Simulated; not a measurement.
# Sr3Bi3Lu3, PBE: a self-consistent calculation at fixed positions

Program: an electronic-structure code (development build), plane waves with its own PAW datasets. The cell is a known structure type with other elements put in, at an estimated volume. It was generated, and needn't be a real material.

## Input

Lengths are in Å, energies in eV and positions fractional. Keys for the starting density, mixing and convergence are left out.

```yaml
crystal:
  lattice:
    - [4.199389, 7.27355, 0.0]
    - [-4.199389, 7.27355, 0.0]
    - [0.0, 0.0, 4.977089]
  atoms:
    - { symbol: Sr, position: [0.4195, 0.5805, 0.0] }
    - { symbol: Sr, position: [0.5805, 0.0, 0.0] }
    - { symbol: Sr, position: [0.0, 0.4195, 0.0] }
    - { symbol: Bi, position: [0.0, 0.0, 0.0] }
    - { symbol: Lu, position: [0.241, 0.0, 0.5] }
    - { symbol: Lu, position: [0.0, 0.759, 0.5] }
    - { symbol: Lu, position: [0.759, 0.241, 0.5] }
    - { symbol: Bi, position: [0.6667, 0.6666, 0.5] }
    - { symbol: Bi, position: [0.3333, 0.3334, 0.5] }
kpoints:
  mp_grid: { grid: [3, 3, 4], shift: [0.0, 0.0, 0.0] }
magnetization:
  spin_polarized: false
scf:
  occupations: { method: fermi_dirac, width: 0.0164 }
  lower_state_search: "off"
hamiltonian:
  pseudopotentials: { kind: paw }
  xc: pbe
basis:
  ecutwfc: 420
```

## Result

- Free energy: -92023.8326 eV per cell, -10224.8703 eV per atom (its zero depends on the PAW datasets)
- Energy extrapolated to zero smearing: -92023.8265 eV per cell
- Valence electrons: 150
- k-points at the start of the run: 12
- Spin: not polarised

Electrons near each atom are the smooth valence density's integral over a sphere (radii in Å: Sr 1.40, Bi 1.40, Lu 1.40). The spheres may overlap, only waves up to 11 Å⁻¹ are summed, and the values aren't ionic charges.

| Atom | Electrons |
|---|---|
| Sr 1 | 8.03 |
| Sr 2 | 8.03 |
| Sr 3 | 8.03 |
| Bi 4 | 12.98 |
| Lu 5 | 22.78 |
| Lu 6 | 22.78 |
| Lu 7 | 22.78 |
| Bi 8 | 12.98 |
| Bi 9 | 12.98 |

Long-wave Fourier components of the smooth valence density, as its integral over the cell times exp(-iG·r), in electrons:

| h k l | d, Å | Re | Im |
|---|---|---|---|
| 0 1 0 | 7.274 | 19.3 | 0.00 |
| 1 0 0 | 7.274 | 19.3 | 0.00 |
| 1 1 0 | 7.274 | 19.3 | 0.00 |
| 0 0 1 | 4.977 | -54.1 | 0.00 |
| 1 2 0 | 4.199 | 6.41 | -26.2 |
| 1 -1 0 | 4.199 | 6.41 | -26.2 |
| 2 1 0 | 4.199 | 6.41 | 26.2 |
| 0 1 1 | 4.107 | -6.00 | 0.00 |
| 0 1 -1 | 4.107 | -6.00 | 0.00 |
| 1 0 1 | 4.107 | -6.01 | 0.00 |
| 1 0 -1 | 4.107 | -6.01 | 0.00 |
| 1 1 1 | 4.107 | -6.01 | 0.00 |
| 1 1 -1 | 4.107 | -6.01 | 0.00 |
| 0 2 0 | 3.637 | -7.04 | 0.00 |

This state isn't known to be the ground state.
